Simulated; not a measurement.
# As4Sr4Ca4, r2SCAN: a self-consistent calculation at fixed positions

Program: an electronic-structure code (development build), plane waves with its own PAW datasets. The cell is a known structure type with other elements put in, at an estimated volume. It was generated, and needn't be a real material.

## Input

Lengths are in Å, energies in eV and positions fractional. Keys for the starting density, mixing and convergence are left out.

```yaml
crystal:
  lattice:
    - [8.301499, 0.0, 0.0]
    - [0.0, 5.06199, 0.0]
    - [0.0, 0.0, 9.388844]
  atoms:
    - { symbol: As, position: [0.2656, 0.25, 0.3937] }
    - { symbol: As, position: [0.2344, 0.75, 0.8937] }
    - { symbol: As, position: [0.7656, 0.25, 0.1063] }
    - { symbol: As, position: [0.7344, 0.75, 0.6063] }
    - { symbol: Sr, position: [0.0213, 0.25, 0.6785] }
    - { symbol: Sr, position: [0.4787, 0.75, 0.1785] }
    - { symbol: Sr, position: [0.5213, 0.25, 0.8215] }
    - { symbol: Sr, position: [0.9787, 0.75, 0.3215] }
    - { symbol: Ca, position: [0.1488, 0.25, 0.0737] }
    - { symbol: Ca, position: [0.3512, 0.75, 0.5737] }
    - { symbol: Ca, position: [0.6488, 0.25, 0.4263] }
    - { symbol: Ca, position: [0.8512, 0.75, 0.9263] }
kpoints:
  mp_grid: { grid: [2, 4, 2], shift: [0.0, 0.0, 0.5] }
magnetization:
  spin_polarized: false
scf:
  occupations: { method: cold, width: 0.0147 }
  lower_state_search: "off"
hamiltonian:
  pseudopotentials: { kind: paw }
  xc: r2scan
basis:
  ecutwfc: 500
```

## Result

- Free energy: -40976.2690 eV per cell, -3414.6891 eV per atom (its zero depends on the PAW datasets)
- Energy extrapolated to zero smearing: -40976.2691 eV per cell
- Valence electrons: 140
- k-points at the start of the run: 6
- Spin: not polarised

Electrons near each atom are the smooth valence density's integral over a sphere (radii in Å: As 1.40, Sr 1.40, Ca 1.40). The spheres may overlap, only waves up to 11 Å⁻¹ are summed, and the values aren't ionic charges.

| Atom | Electrons |
|---|---|
| As 1 | 13.98 |
| As 2 | 13.98 |
| As 3 | 13.98 |
| As 4 | 13.98 |
| Sr 5 | 7.99 |
| Sr 6 | 7.99 |
| Sr 7 | 7.99 |
| Sr 8 | 7.99 |
| Ca 9 | 8.41 |
| Ca 10 | 8.41 |
| Ca 11 | 8.41 |
| Ca 12 | 8.41 |

Long-wave Fourier components of the smooth valence density, as its integral over the cell times exp(-iG·r), in electrons:

| h k l | d, Å | Re | Im |
|---|---|---|---|
| 1 0 1 | 6.219 | 8.31 | 0.00 |
| 1 0 -1 | 6.219 | 8.31 | 0.00 |
| 0 0 2 | 4.694 | 12.8 | 0.00 |
| 0 1 1 | 4.456 | -20.1 | 0.00 |
| 0 1 -1 | 4.456 | 20.1 | 0.00 |
| 2 0 0 | 4.151 | -31.6 | 0.00 |
| 1 0 2 | 4.086 | 26.2 | 0.00 |
| 1 0 -2 | 4.086 | -26.2 | 0.00 |
| 1 1 1 | 3.926 | 18.9 | 0.00 |
| 1 1 -1 | 3.926 | 18.9 | 0.00 |
| 1 -1 1 | 3.926 | -18.9 | 0.00 |
| 1 -1 -1 | 3.926 | -18.9 | 0.00 |
| 2 0 1 | 3.796 | -0.13 | 0.00 |
| 2 0 -1 | 3.796 | 0.13 | 0.00 |

This state isn't known to be the ground state.
